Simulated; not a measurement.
# Re8, a composed functional: a self-consistent calculation at fixed positions

Program: an electronic-structure code (development build), plane waves with its own PAW datasets. The cell is strained, with displaced atoms. It was generated, and needn't be a real material.

## Input

Lengths are in Å, energies in eV and positions fractional. Keys for the starting density, mixing and convergence are left out.

```yaml
crystal:
  lattice:
    - [4.101642, 2.331224, -0.048529]
    - [-2.817697, 4.806674, 0.06853]
    - [-0.066849, 0.025297, 4.484609]
  atoms:
    - { symbol: Re, position: [0.145064, 0.23003, 0.238487] }
    - { symbol: Re, position: [0.192114, 0.776942, 0.247757] }
    - { symbol: Re, position: [0.637948, 0.008617, 0.233441] }
    - { symbol: Re, position: [0.659534, 0.497711, 0.229857] }
    - { symbol: Re, position: [0.327456, 0.499649, 0.786248] }
    - { symbol: Re, position: [0.332962, 0.995535, 0.7674] }
    - { symbol: Re, position: [0.823859, 0.2823, 0.757705] }
    - { symbol: Re, position: [0.821927, 0.722718, 0.806718] }
kpoints:
  mp_grid: { grid: [3, 2, 3], shift: [0, 0, 0] }
magnetization:
  spin_polarized: false
scf:
  occupations: { method: methfessel_paxton, width: 0.0275 }
hamiltonian:
  pseudopotentials: { kind: paw }
  xc: { preset: r2scan0, exx: 0.328 }
basis:
  ecutwfc: 500
```

## Result

The hybrid ran on the mesh above. Its free energy and density were then corrected to a 4×3×4 mesh, by adding the change that an r2SCAN run showed between the two meshes.

- Free energy: -87000.6913 eV per cell, -10875.0864 eV per atom (its zero depends on the PAW datasets)
- Valence electrons: 120
- k-points at the start of the run: 10
- Spin: not polarised

Electrons near each atom are the smooth valence density's integral over a sphere (radii in Å: Re 1.40). The spheres may overlap, only waves up to 11 Å⁻¹ are summed, and the values aren't ionic charges.

| Atom | Electrons |
|---|---|
| Re 1 | 14.05 |
| Re 2 | 14.12 |
| Re 3 | 14.11 |
| Re 4 | 14.17 |
| Re 5 | 14.08 |
| Re 6 | 14.05 |
| Re 7 | 14.11 |
| Re 8 | 14.15 |

Long-wave Fourier components of the smooth valence density, as its integral over the cell times exp(-iG·r), in electrons:

| h k l | d, Å | Re | Im |
|---|---|---|---|
| 0 1 0 | 5.570 | -0.99 | -0.55 |
| 1 0 0 | 4.717 | -3.50 | -0.90 |
| 0 0 1 | 4.483 | 12.0 | -0.89 |
| 1 -1 0 | 3.623 | -3.63 | -4.15 |
| 1 1 0 | 3.577 | 0.34 | -8.70 |
| 0 1 1 | 3.535 | -2.31 | -3.91 |
| 0 1 -1 | 3.451 | -1.48 | 8.26 |
| 1 0 -1 | 3.283 | 0.63 | 0.55 |
| 1 0 1 | 3.217 | -1.94 | 2.64 |
| 1 -1 -1 | 2.862 | 1.38 | 0.12 |
| 1 1 1 | 2.796 | -3.38 | -1.96 |
| 1 1 -1 | 2.795 | -0.75 | 3.42 |
| 0 2 0 | 2.785 | 1.69 | 0.97 |
| 1 -1 1 | 2.776 | 3.66 | -1.51 |

This state isn't known to be the ground state.
